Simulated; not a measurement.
# Sb2Al2La, PBE: a self-consistent calculation at fixed positions

Program: an electronic-structure code (development build), plane waves with its own PAW datasets. The cell is a known structure type with other elements put in, at an estimated volume. It was generated, and needn't be a real material.

## Input

Lengths are in Å, energies in eV and positions fractional. Keys for the starting density, mixing and convergence are left out.

```yaml
crystal:
  lattice:
    - [2.317026, 4.013205, 0.0]
    - [-2.317026, 4.013205, 0.0]
    - [0.0, 0.0, 7.563091]
  atoms:
    - { symbol: Sb, position: [0.3333, 0.3334, 0.27192] }
    - { symbol: Sb, position: [0.6667, 0.6666, 0.72808] }
    - { symbol: Al, position: [0.3333, 0.3334, 0.6387] }
    - { symbol: Al, position: [0.6667, 0.6666, 0.3613] }
    - { symbol: La, position: [0.0, 0.0, 0.0] }
kpoints:
  mp_grid: { grid: [5, 5, 3], shift: [0.0, 0.0, 0.5] }
magnetization:
  spin_polarized: false
scf:
  occupations: { method: methfessel_paxton, width: 0.0883 }
  lower_state_search: "off"
hamiltonian:
  pseudopotentials: { kind: paw }
  xc: pbe
basis:
  ecutwfc: 420
```

## Result

- Free energy: -20295.2757 eV per cell, -4059.0551 eV per atom (its zero depends on the PAW datasets)
- Energy extrapolated to zero smearing: -20295.2758 eV per cell
- Valence electrons: 47
- k-points at the start of the run: 24
- Spin: not polarised

Electrons near each atom are the smooth valence density's integral over a sphere (radii in Å: Sb 1.40, Al 1.40, La 1.40). The spheres may overlap, only waves up to 11 Å⁻¹ are summed, and the values aren't ionic charges.

| Atom | Electrons |
|---|---|
| Sb 1 | 13.25 |
| Sb 2 | 13.25 |
| Al 3 | 1.97 |
| Al 4 | 1.97 |
| La 5 | 8.18 |

Long-wave Fourier components of the smooth valence density, as its integral over the cell times exp(-iG·r), in electrons:

| h k l | d, Å | Re | Im |
|---|---|---|---|
| 0 0 1 | 7.563 | 2.40 | 0.00 |
| 0 1 0 | 4.013 | -6.13 | 0.00 |
| 1 0 0 | 4.013 | -6.12 | 0.00 |
| 1 1 0 | 4.013 | -6.12 | 0.00 |
| 0 0 2 | 3.781 | -15.1 | 0.00 |
| 0 1 1 | 3.545 | -9.18 | 0.00 |
| 0 1 -1 | 3.545 | 23.1 | 0.00 |
| 1 0 1 | 3.545 | -9.18 | 0.00 |
| 1 0 -1 | 3.545 | 23.1 | 0.00 |
| 1 1 1 | 3.545 | 23.1 | 0.00 |
| 1 1 -1 | 3.545 | -9.18 | 0.00 |
| 0 1 2 | 2.752 | 14.8 | 0.00 |
| 0 1 -2 | 2.752 | 7.93 | 0.00 |
| 1 0 2 | 2.752 | 14.8 | 0.00 |

This state isn't known to be the ground state.
